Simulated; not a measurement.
# Lu2P2Ag2, r2SCAN: a self-consistent calculation at fixed positions

Program: an electronic-structure code (development build), plane waves with its own PAW datasets. The cell is a known structure type with other elements put in, at an estimated volume. It was generated, and needn't be a real material.

## Input

Lengths are in Å, energies in eV and positions fractional. Keys for the starting density, mixing and convergence are left out.

```yaml
crystal:
  lattice:
    - [2.118452, 3.669267, 0.0]
    - [-2.118452, 3.669267, 0.0]
    - [0.0, 0.0, 8.31926]
  atoms:
    - { symbol: Lu, position: [0.0, 0.0, 0.0] }
    - { symbol: Lu, position: [0.0, 0.0, 0.5] }
    - { symbol: P, position: [0.3333, 0.3334, 0.25] }
    - { symbol: P, position: [0.6666, 0.6667, 0.75] }
    - { symbol: Ag, position: [0.3333, 0.3334, 0.75] }
    - { symbol: Ag, position: [0.6666, 0.6667, 0.25] }
kpoints:
  mp_grid: { grid: [5, 5, 2], shift: [0.0, 0.0, 0.5] }
magnetization:
  spin_polarized: false
scf:
  occupations: { method: fermi_dirac }
  lower_state_search: "off"
hamiltonian:
  pseudopotentials: { kind: paw }
  xc: r2scan
basis:
  ecutwfc: 500
```

## Result

- Free energy: -46216.9669 eV per cell, -7702.8278 eV per atom (its zero depends on the PAW datasets)
- Energy extrapolated to zero smearing: -46216.9242 eV per cell
- Valence electrons: 98
- k-points at the start of the run: 9
- Spin: not polarised

Electrons near each atom are the smooth valence density's integral over a sphere (radii in Å: Lu 1.40, P 1.39, Ag 1.40). The spheres may overlap, only waves up to 11 Å⁻¹ are summed, and the values aren't ionic charges.

| Atom | Electrons |
|---|---|
| Lu 1 | 22.67 |
| Lu 2 | 22.67 |
| P 3 | 4.61 |
| P 4 | 4.61 |
| Ag 5 | 18.35 |
| Ag 6 | 18.35 |

Long-wave Fourier components of the smooth valence density, as its integral over the cell times exp(-iG·r), in electrons:

| h k l | d, Å | Re | Im |
|---|---|---|---|
| 0 0 2 | 4.160 | 3.73 | 0.00 |
| 1 1 0 | 3.669 | 20.9 | 0.00 |
| 0 1 0 | 3.669 | 20.9 | 0.01 |
| 1 0 0 | 3.669 | 20.9 | -0.01 |
| 1 1 1 | 3.357 | -19.7 | 0.00 |
| 1 1 -1 | 3.357 | 19.7 | 0.00 |
| 0 1 1 | 3.357 | 19.7 | -0.01 |
| 0 1 -1 | 3.357 | -19.7 | 0.01 |
| 1 0 1 | 3.357 | 19.7 | 0.01 |
| 1 0 -1 | 3.357 | -19.7 | -0.01 |
| 1 1 2 | 2.752 | 45.7 | 0.00 |
| 1 1 -2 | 2.752 | 45.7 | 0.00 |
| 0 1 2 | 2.752 | 45.7 | 0.00 |
| 0 1 -2 | 2.752 | 45.7 | 0.00 |

This state isn't known to be the ground state.
